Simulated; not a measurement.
# Mo2Rh5Co, PBE +U with spin-orbit coupling: a self-consistent calculation at fixed positions

Program: an electronic-structure code (development build), plane waves with its own PAW datasets. The cell is a crystal's, with a point defect. It was generated, and needn't be a real material.

## Input

Lengths are in Å, energies in eV and positions fractional. Keys for the starting density, mixing and convergence are left out.

```yaml
crystal:
  lattice:
    - [2.63641, 4.567091, 5.8e-05]
    - [-2.637194, 4.567543, 0.000188]
    - [-0.000103, 0.000113, 4.204444]
  atoms:
    - { symbol: Mo, position: [0.316238, 0.347155, 0.237938], spin: 2, spin_axis: [-2.0e-05, 3.0e-05, 1.0] }
    - { symbol: Mo, position: [0.665297, 0.661038, 0.750302], spin: 2, spin_axis: [-2.0e-05, 3.0e-05, 1.0] }
    - { symbol: Rh, position: [0.860653, 0.835556, 0.277288], spin: 1, spin_axis: [-2.0e-05, 3.0e-05, 1.0] }
    - { symbol: Rh, position: [0.161557, 0.650141, 0.739541], spin: 1, spin_axis: [-2.0e-05, 3.0e-05, 1.0] }
    - { symbol: Rh, position: [0.343286, 0.801256, 0.257176], spin: 1, spin_axis: [-2.0e-05, 3.0e-05, 1.0] }
    - { symbol: Co, position: [0.201799, 0.140925, 0.767064], spin: 3, spin_axis: [-2.0e-05, 3.0e-05, 1.0] }
    - { symbol: Rh, position: [0.841328, 0.337972, 0.299215], spin: 1, spin_axis: [-2.0e-05, 3.0e-05, 1.0] }
    - { symbol: Rh, position: [0.64591, 0.196689, 0.728771], spin: 1, spin_axis: [-2.0e-05, 3.0e-05, 1.0] }
kpoints:
  mp_grid: { grid: [4, 4, 4], shift: [0.0, 0.0, 0.5] }
magnetization:
  noncollinear: true
  spin_orbit: true
scf:
  occupations: { method: fermi_dirac }
hamiltonian:
  pseudopotentials: { kind: paw_fr }
  xc: pbe
  hubbard:
    projectors: all-electron-ortho-atomic
    sites: [{ species: Co, l: d, u_eff: 3.19 }]
basis:
  ecutwfc: 420
```

## Result

- Free energy: -47060.9709 eV per cell, -5882.6214 eV per atom (its zero depends on the PAW datasets)
- Energy extrapolated to zero smearing: -47060.8801 eV per cell
- Valence electrons: 130
- k-points at the start of the run: 64
- Spin: spinor wavefunctions
- Total spin moment of the cell: about (1.1, -0.3, 1.2) μB

Electrons near each atom are the smooth valence density's integral over a sphere (radii in Å: Mo 1.40, Rh 1.40, Co 1.39). The spheres may overlap, only waves up to 11 Å⁻¹ are summed, and the values aren't ionic charges. The spin moments are the program's own, under a smooth weight round each atom that overlaps its neighbours', so an atom can show some of a neighbour's spin and they needn't add up to the total.

| Atom | Electrons | Spin moment (x, y, z), μB |
|---|---|---|
| Mo 1 | 13.23 | -0.06, 0.01, -0.06 |
| Mo 2 | 13.13 | -0.05, 0.01, -0.06 |
| Rh 3 | 16.93 | 0.01, 0.00, 0.01 |
| Rh 4 | 17.02 | 0.01, -0.01, 0.01 |
| Rh 5 | 16.91 | 0.05, -0.01, 0.06 |
| Co 6 | 17.12 | 1.05, -0.28, 1.13 |
| Rh 7 | 16.92 | 0.04, -0.01, 0.04 |
| Rh 8 | 16.91 | 0.05, -0.01, 0.06 |

Eigenvalues of the Hubbard occupation matrices (spin and orbital together):

- Co 6 3d: 0.27 0.33 0.73 0.85 0.87 0.91 0.93 0.94 0.96 0.97

Long-wave Fourier components of the smooth valence density, as its integral over the cell times exp(-iG·r), in electrons:

| h k l | d, Å | Re | Im |
|---|---|---|---|
| 0 1 0 | 4.567 | -1.76 | 0.15 |
| 1 1 0 | 4.567 | 4.05 | 1.27 |
| 1 0 0 | 4.567 | 2.29 | -4.78 |
| 0 0 1 | 4.204 | -7.22 | 1.80 |
| 0 1 1 | 3.094 | 9.97 | 2.06 |
| 1 1 1 | 3.093 | -5.91 | -4.98 |
| 0 1 -1 | 3.093 | -7.75 | -2.04 |
| 1 1 -1 | 3.093 | -0.60 | 3.22 |
| 1 0 -1 | 3.093 | -8.75 | -1.82 |
| 1 0 1 | 3.093 | 4.61 | -10.7 |
| 1 2 0 | 2.637 | -8.20 | 0.35 |
| 1 -1 0 | 2.637 | -3.70 | -4.39 |
| 2 1 0 | 2.637 | -7.07 | 6.72 |
| 0 2 0 | 2.284 | -28.9 | -3.77 |

This state isn't known to be the ground state.
